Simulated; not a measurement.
# Ta2O5, a composed functional: a self-consistent calculation at fixed positions

Program: an electronic-structure code (development build), plane waves with its own PAW datasets. The cell is strained, with displaced atoms. It was generated, and needn't be a real material.

## Input

Lengths are in Å, energies in eV and positions fractional. Keys for the starting density, mixing and convergence are left out.

```yaml
crystal:
  lattice:
    - [2.65207293, 2.39531201, 0.01430736]
    - [2.6495509, -2.39250763, 0.00543642]
    - [1.83394857, -0.00951601, -5.60623457]
  atoms:
    - { symbol: Ta, position: [0.18786764, 0.22957961, 0.73755315] }
    - { symbol: Ta, position: [0.76847916, 0.78201127, 0.26367757] }
    - { symbol: O, position: [0.36565079, 0.04395436, 0.07033614] }
    - { symbol: O, position: [0.98167267, 0.61349043, 0.92306498] }
    - { symbol: O, position: [0.73276686, 0.37377004, 0.69890377] }
    - { symbol: O, position: [0.56873377, 0.23576615, 0.32973871] }
    - { symbol: O, position: [0.20821893, 0.80494694, 0.50215436] }
kpoints:
  mp_grid: { grid: [4, 4, 2], shift: [0, 0, 0] }
magnetization:
  spin_polarized: false
scf:
  occupations: { method: gaussian, width: 0.0243 }
hamiltonian:
  pseudopotentials: { kind: paw }
  xc: { exchange: pbesol, correlation: pbesol, exx: { coeff: 0.334 } }
basis:
  ecutwfc: 420
```

## Result

The hybrid ran on the mesh above. Its free energy and density were then corrected to a 5×5×3 mesh, by adding the change that a PBEsol run showed between the two meshes.

- Free energy: -22519.3116 eV per cell, -3217.0445 eV per atom (its zero depends on the PAW datasets)
- Valence electrons: 56
- k-points at the start of the run: 20
- Spin: not polarised

Electrons near each atom are the smooth valence density's integral over a sphere (radii in Å: Ta 1.40, O 0.95). The spheres may overlap, only waves up to 11 Å⁻¹ are summed, and the values aren't ionic charges.

| Atom | Electrons |
|---|---|
| Ta 1 | 12.04 |
| Ta 2 | 11.46 |
| O 3 | 5.77 |
| O 4 | 5.82 |
| O 5 | 6.05 |
| O 6 | 5.94 |
| O 7 | 5.80 |

Long-wave Fourier components of the smooth valence density, as its integral over the cell times exp(-iG·r), in electrons:

| h k l | d, Å | Re | Im |
|---|---|---|---|
| 0 0 1 | 5.613 | -1.59 | 0.74 |
| 1 0 0 | 3.477 | 1.52 | -0.44 |
| 0 1 0 | 3.469 | 2.01 | -2.00 |
| 0 1 1 | 3.282 | 10.6 | -7.25 |
| 1 0 1 | 3.278 | 10.8 | 8.04 |
| 0 0 2 | 2.807 | -7.80 | 1.21 |
| 1 0 -1 | 2.712 | -4.99 | -8.34 |
| 0 1 -1 | 2.704 | -8.42 | 7.25 |
| 1 1 1 | 2.622 | -3.15 | 1.57 |
| 1 1 0 | 2.522 | -7.37 | 0.10 |
| 0 1 2 | 2.454 | -0.49 | 5.68 |
| 1 0 2 | 2.448 | -2.00 | -7.57 |
| 1 -1 0 | 2.394 | -2.40 | -12.9 |
| 1 1 2 | 2.251 | -3.07 | -0.56 |

This state isn't known to be the ground state.
